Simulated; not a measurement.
# O3Fe2Sr, a composed functional: a self-consistent calculation at fixed positions

Program: an electronic-structure code (development build), plane waves with its own PAW datasets. The cell is a known structure type with other elements put in, at an estimated volume. It was generated, and needn't be a real material.

## Input

Lengths are in Å, energies in eV and positions fractional. Keys for the starting density, mixing and convergence are left out.

```yaml
crystal:
  lattice:
    - [3.84289896, 0.0, 0.0]
    - [1.92144899, -5.65144483, 0.0]
    - [0.0, 0.0, -3.41406326]
  atoms:
    - { symbol: O, position: [0.5, 0.0, 0.0], spin: 0.0 }
    - { symbol: Fe, position: [0.3342, 0.3316, 0.0], spin: 4.0 }
    - { symbol: Fe, position: [0.6658, 0.6684, 0.0], spin: 4.0 }
    - { symbol: O, position: [0.1699, 0.6602, 0.0], spin: 0.0 }
    - { symbol: O, position: [0.8301, 0.3398, 0.0], spin: 0.0 }
    - { symbol: Sr, position: [0.0, 0.0, 0.5], spin: 0.0 }
kpoints:
  mp_grid: { grid: [5, 3, 5], shift: [0, 0, 0] }
magnetization:
  spin_polarized: true
scf:
  occupations: { method: fermi_dirac }
hamiltonian:
  pseudopotentials: { kind: paw }
  xc:
    exchange: pbe
    correlation: pbe
    exx: { coeff: 0.11, omega: 0.12 }
basis:
  ecutwfc: 420
```

## Result

- Free energy: -14208.8795 eV per cell, -2368.1466 eV per atom (its zero depends on the PAW datasets)
- Energy extrapolated to zero smearing: -14208.8619 eV per cell
- Valence electrons: 60
- k-points at the start of the run: 24
- Spin: collinear
- Total spin moment of the cell: about 7.2 μB

Electrons near each atom are the smooth valence density's integral over a sphere (radii in Å: O 0.95, Fe 1.40, Sr 1.40). The spheres may overlap, only waves up to 11 Å⁻¹ are summed, and the values aren't ionic charges. The spin moments are the program's own, from other spheres that don't overlap.

| Atom | Electrons | Spin moment, μB |
|---|---|---|
| O 1 | 5.80 | 0.13 |
| Fe 2 | 16.44 | 2.99 |
| Fe 3 | 16.44 | 2.99 |
| O 4 | 5.82 | 0.20 |
| O 5 | 5.82 | 0.20 |
| Sr 6 | 8.20 | -0.01 |

Long-wave Fourier components of the smooth valence density, as its integral over the cell times exp(-iG·r), in electrons:

| h k l | d, Å | Re | Im |
|---|---|---|---|
| 0 1 0 | 5.651 | -6.66 | 0.00 |
| 1 1 0 | 3.638 | -7.03 | 0.00 |
| 1 0 0 | 3.638 | -7.03 | 0.00 |
| 0 0 1 | 3.414 | 33.2 | 0.00 |
| 0 1 1 | 2.922 | -15.6 | 0.00 |
| 0 1 -1 | 2.922 | -15.6 | 0.00 |
| 0 2 0 | 2.826 | -6.44 | 0.00 |
| 1 2 0 | 2.690 | 12.8 | 0.00 |
| 1 -1 0 | 2.690 | 12.8 | 0.00 |
| 1 0 1 | 2.490 | -13.9 | 0.00 |
| 1 0 -1 | 2.490 | -13.9 | 0.00 |
| 1 1 1 | 2.490 | -13.9 | 0.00 |
| 1 1 -1 | 2.490 | -13.9 | 0.00 |
| 0 2 1 | 2.177 | -11.8 | 0.00 |

This state isn't known to be the ground state.
